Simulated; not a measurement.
# Mo2Ag2La2, a composed functional: a self-consistent calculation at fixed positions

Program: an electronic-structure code (development build), plane waves with its own PAW datasets. The cell is a known structure type with other elements put in, at an estimated volume. It was generated, and needn't be a real material.

## Input

Lengths are in Å, energies in eV and positions fractional. Keys for the starting density, mixing and convergence are left out.

```yaml
crystal:
  lattice:
    - [2.25493443, 3.90566055, 0.0]
    - [-2.25493443, 3.90566055, 0.0]
    - [0.0, 0.0, 7.81231125]
  atoms:
    - { symbol: Mo, position: [0.3333, 0.3334, 0.4582] }
    - { symbol: Mo, position: [0.6666, 0.6667, 0.9582] }
    - { symbol: Ag, position: [0.3333, 0.3334, 0.0014] }
    - { symbol: Ag, position: [0.6666, 0.6667, 0.5014] }
    - { symbol: La, position: [0.0, 0.0, 0.25] }
    - { symbol: La, position: [0.0, 0.0, 0.75] }
kpoints:
  mp_grid: { grid: [5, 5, 3], shift: [0.0, 0.0, 0.5] }
magnetization:
  spin_polarized: false
scf:
  occupations: { method: fermi_dirac }
  lower_state_search: "off"
hamiltonian:
  pseudopotentials: { kind: paw }
  xc: { exchange: rpbe, correlation: lyp }
basis:
  ecutwfc: 420
```

## Result

- Free energy: -37616.6540 eV per cell, -6269.4423 eV per atom (its zero depends on the PAW datasets)
- Energy extrapolated to zero smearing: -37616.4725 eV per cell
- Valence electrons: 88
- k-points at the start of the run: 24
- Spin: not polarised

Electrons near each atom are the smooth valence density's integral over a sphere (radii in Å: Mo 1.40, Ag 1.40, La 1.40). The spheres may overlap, only waves up to 11 Å⁻¹ are summed, and the values aren't ionic charges.

| Atom | Electrons |
|---|---|
| Mo 1 | 12.66 |
| Mo 2 | 12.66 |
| Ag 3 | 18.37 |
| Ag 4 | 18.37 |
| La 5 | 8.34 |
| La 6 | 8.34 |

Long-wave Fourier components of the smooth valence density, as its integral over the cell times exp(-iG·r), in electrons:

| h k l | d, Å | Re | Im |
|---|---|---|---|
| 0 0 2 | 3.906 | 34.6 | 9.22 |
| 0 1 0 | 3.906 | -12.8 | 0.01 |
| 1 0 0 | 3.906 | -12.8 | -0.01 |
| 1 1 0 | 3.906 | -12.8 | 0.00 |
| 0 1 1 | 3.493 | -4.24 | -9.20 |
| 0 1 -1 | 3.493 | 4.23 | -9.20 |
| 1 0 1 | 3.493 | -4.23 | -9.20 |
| 1 0 -1 | 3.493 | 4.24 | -9.20 |
| 1 1 1 | 3.493 | 4.23 | 9.20 |
| 1 1 -1 | 3.493 | -4.23 | 9.20 |
| 0 1 2 | 2.762 | -24.8 | -3.35 |
| 0 1 -2 | 2.762 | -24.8 | 3.36 |
| 1 0 2 | 2.762 | -24.8 | -3.36 |
| 1 0 -2 | 2.762 | -24.8 | 3.35 |

This state isn't known to be the ground state.
